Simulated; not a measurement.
# Li2CrO2, HSE06: a self-consistent calculation at fixed positions

Program: an electronic-structure code (development build), plane waves with its own PAW datasets. The cell is a known structure type with other elements put in, at an estimated volume. It was generated, and needn't be a real material.

## Input

Lengths are in Å, energies in eV and positions fractional. Keys for the starting density, mixing and convergence are left out.

```yaml
crystal:
  lattice:
    - [0.0, 2.893856, 0.0]
    - [3.697457, 0.0, 0.0]
    - [1.848728, 1.446928, -4.743839]
  atoms:
    - { symbol: Li, position: [0.2869, 0.7869, 0.4262] }
    - { symbol: Li, position: [0.7131, 0.2131, 0.5738] }
    - { symbol: Cr, position: [0.0, 0.5, 0.0], spin: 3.0 }
    - { symbol: O, position: [0.3577, 0.3577, 0.2846] }
    - { symbol: O, position: [0.6423, 0.6423, 0.7154] }
kpoints:
  mp_grid: { grid: [6, 5, 4], shift: [0, 0, 0] }
magnetization:
  spin_polarized: true
scf:
  occupations: { method: fermi_dirac }
hamiltonian:
  pseudopotentials: { kind: paw }
  xc: hse06
basis:
  ecutwfc: 420
```

## Result

- Free energy: -4925.3428 eV per cell, -985.0686 eV per atom (its zero depends on the PAW datasets)
- Energy extrapolated to zero smearing: -4925.3428 eV per cell
- Valence electrons: 32
- k-points at the start of the run: 62
- Spin: collinear
- Total spin moment of the cell: about 4.0 μB

Electrons near each atom are the smooth valence density's integral over a sphere (radii in Å: Li 1.40, Cr 1.40, O 0.95). The spheres may overlap, only waves up to 11 Å⁻¹ are summed, and the values aren't ionic charges. The spin moments are the program's own, from other spheres that don't overlap.

| Atom | Electrons | Spin moment, μB |
|---|---|---|
| Li 1 | 3.74 | 0.00 |
| Li 2 | 3.74 | 0.00 |
| Cr 3 | 13.79 | 2.92 |
| O 4 | 5.80 | 0.04 |
| O 5 | 5.80 | 0.04 |

Long-wave Fourier components of the smooth valence density, as its integral over the cell times exp(-iG·r), in electrons:

| h k l | d, Å | Re | Im |
|---|---|---|---|
| 0 0 1 | 4.744 | 4.98 | 0.00 |
| 0 1 0 | 3.445 | -15.5 | 0.00 |
| 0 1 1 | 3.445 | -15.5 | 0.00 |
| 1 0 0 | 2.768 | 2.62 | 0.00 |
| 1 0 1 | 2.768 | 2.62 | 0.00 |
| 0 1 2 | 2.403 | -3.26 | 0.00 |
| 0 1 -1 | 2.403 | -3.26 | 0.00 |
| 0 0 2 | 2.372 | 3.15 | 0.00 |
| 1 1 1 | 2.279 | -3.72 | 0.00 |
| 1 -1 0 | 2.279 | -3.72 | 0.00 |
| 1 0 2 | 2.135 | 15.2 | 0.00 |
| 1 0 -1 | 2.135 | 15.2 | 0.00 |
| 1 1 0 | 2.054 | -5.55 | 0.00 |
| 1 1 2 | 2.054 | -5.55 | 0.00 |

This state isn't known to be the ground state. A hybrid can settle in a wrong state on a partly filled d or f shell, so these values are doubtful.
